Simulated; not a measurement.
# C4Rb4Pd2, r2SCAN: a self-consistent calculation at fixed positions

Program: an electronic-structure code (development build), plane waves with its own PAW datasets. The cell is a slab in vacuum. It was generated, and needn't be a real material.

## Input

Lengths are in Å, energies in eV and positions fractional. Keys for the starting density, mixing and convergence are left out.

```yaml
crystal:
  lattice:
    - [5.296193, 0.0, 0.0]
    - [0.009008, 5.361186, 0.0]
    - [0.0, 0.0, 24.52702158]
  atoms:
    - { symbol: C, position: [0.40522, 0.420703, 0.47023429] }
    - { symbol: C, position: [0.428211, 0.924726, 0.65344345] }
    - { symbol: C, position: [0.643099, 0.419836, 0.47066596] }
    - { symbol: C, position: [0.666711, 0.922677, 0.65228283] }
    - { symbol: Rb, position: [0.273551, 0.418529, 0.34655655] }
    - { symbol: Rb, position: [0.30906, 0.915233, 0.5302677] }
    - { symbol: Rb, position: [0.727106, 0.91257, 0.40895392] }
    - { symbol: Rb, position: [0.761284, 0.424078, 0.59149822] }
    - { symbol: Pd, position: [0.021128, 0.417106, 0.47065083] }
    - { symbol: Pd, position: [0.04347, 0.92377, 0.65331706] }
kpoints:
  mp_grid: { grid: [4, 4, 1], shift: [0.5, 0.5, 0.0] }
magnetization:
  spin_polarized: false
scf:
  occupations: { method: fermi_dirac, width: 0.1052 }
  lower_state_search: "off"
hamiltonian:
  pseudopotentials: { kind: paw }
  xc: r2scan
efield:
  axis: 3
  dipole_correction: true
basis:
  ecutwfc: 500
```

## Result

- Free energy: -28087.1080 eV per cell, -2808.7108 eV per atom (its zero depends on the PAW datasets)
- Energy extrapolated to zero smearing: -28086.9851 eV per cell
- Valence electrons: 88
- k-points at the start of the run: 8
- Spin: not polarised

Electrons near each atom are the smooth valence density's integral over a sphere (radii in Å: C 1.06, Rb 1.40, Pd 1.40). The spheres may overlap, only waves up to 11 Å⁻¹ are summed, and the values aren't ionic charges.

| Atom | Electrons |
|---|---|
| C 1 | 4.28 |
| C 2 | 4.20 |
| C 3 | 4.30 |
| C 4 | 4.24 |
| Rb 5 | 7.46 |
| Rb 6 | 7.48 |
| Rb 7 | 7.47 |
| Rb 8 | 7.48 |
| Pd 9 | 17.56 |
| Pd 10 | 17.39 |

Long-wave Fourier components of the smooth valence density, as its integral over the cell times exp(-iG·r), in electrons:

| h k l | d, Å | Re | Im |
|---|---|---|---|
| 0 0 1 | 24.527 | -68.7 | 11.0 |
| 0 0 2 | 12.264 | 26.6 | -9.90 |
| 0 0 3 | 8.176 | 6.05 | -4.53 |
| 0 0 4 | 6.132 | -10.0 | 21.5 |
| 0 1 0 | 5.361 | -0.03 | -0.22 |
| 1 0 0 | 5.296 | 16.8 | -3.53 |
| 0 1 1 | 5.237 | -4.42 | 22.5 |
| 0 1 -1 | 5.237 | 16.0 | -16.2 |
| 1 0 1 | 5.177 | -14.9 | 8.98 |
| 1 0 -1 | 5.177 | -10.5 | -5.89 |
| 0 1 2 | 4.912 | -5.80 | -31.6 |
| 0 1 -2 | 4.912 | -29.4 | 12.9 |
| 0 0 5 | 4.905 | -7.29 | -27.9 |
| 1 0 2 | 4.862 | 5.87 | -5.25 |

This state isn't known to be the ground state.
